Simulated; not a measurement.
# Zr2Ti2As2, HSE06: a self-consistent calculation at fixed positions

Program: an electronic-structure code (development build), plane waves with its own PAW datasets. The cell is strained, with displaced atoms. It was generated, and needn't be a real material.

## Input

Lengths are in Å, energies in eV and positions fractional. Keys for the starting density, mixing and convergence are left out.

```yaml
crystal:
  lattice:
    - [-0.00508, 3.801867, 0.000136]
    - [3.801566, -0.00508, -0.001266]
    - [1.900713, 1.898128, -7.397075]
  atoms:
    - { symbol: Zr, position: [0.312217, 0.338129, 0.366281] }
    - { symbol: Zr, position: [0.721731, 0.679135, 0.629495] }
    - { symbol: Ti, position: [0.449846, 0.941824, 0.033709] }
    - { symbol: Ti, position: [0.990667, 0.516585, 0.987369] }
    - { symbol: As, position: [0.117462, 0.102274, 0.730994] }
    - { symbol: As, position: [0.814016, 0.860462, 0.262236] }
kpoints:
  mp_grid: { grid: [3, 3, 2], shift: [0, 0, 0] }
magnetization:
  spin_polarized: false
scf:
  occupations: { method: fermi_dirac }
hamiltonian:
  pseudopotentials: { kind: paw }
  xc: hse06
basis:
  ecutwfc: 420
```

## Result

The hybrid ran on the mesh above. Its free energy and density were then corrected to a 5×5×3 mesh, by adding the change that a PBE run showed between the two meshes.

- Free energy: -23090.1590 eV per cell, -3848.3598 eV per atom (its zero depends on the PAW datasets)
- Valence electrons: 78
- k-points at the start of the run: 10
- Spin: not polarised

Electrons near each atom are the smooth valence density's integral over a sphere (radii in Å: Zr 1.40, Ti 1.40, As 1.40). The spheres may overlap, only waves up to 11 Å⁻¹ are summed, and the values aren't ionic charges.

| Atom | Electrons |
|---|---|
| Zr 1 | 10.10 |
| Zr 2 | 10.06 |
| Ti 3 | 11.11 |
| Ti 4 | 11.04 |
| As 5 | 14.47 |
| As 6 | 14.56 |

Long-wave Fourier components of the smooth valence density, as its integral over the cell times exp(-iG·r), in electrons:

| h k l | d, Å | Re | Im |
|---|---|---|---|
| 0 0 1 | 7.396 | 4.63 | -1.69 |
| 0 0 2 | 3.698 | -7.31 | -3.16 |
| 0 1 1 | 3.683 | 8.92 | 3.68 |
| 1 0 0 | 3.682 | 9.07 | 1.09 |
| 1 0 1 | 3.682 | 8.97 | 5.04 |
| 0 1 0 | 3.681 | 8.73 | 6.26 |
| 0 1 2 | 3.012 | -6.15 | -3.88 |
| 1 0 -1 | 3.011 | -5.75 | -8.59 |
| 1 0 2 | 3.011 | -2.88 | -2.33 |
| 0 1 -1 | 3.010 | -4.96 | 3.12 |
| 1 -1 0 | 2.692 | 15.2 | 0.51 |
| 1 1 1 | 2.685 | 15.2 | 1.76 |
| 1 -1 -1 | 2.530 | -25.1 | -1.43 |
| 1 -1 1 | 2.529 | -15.0 | 0.48 |

This state isn't known to be the ground state.
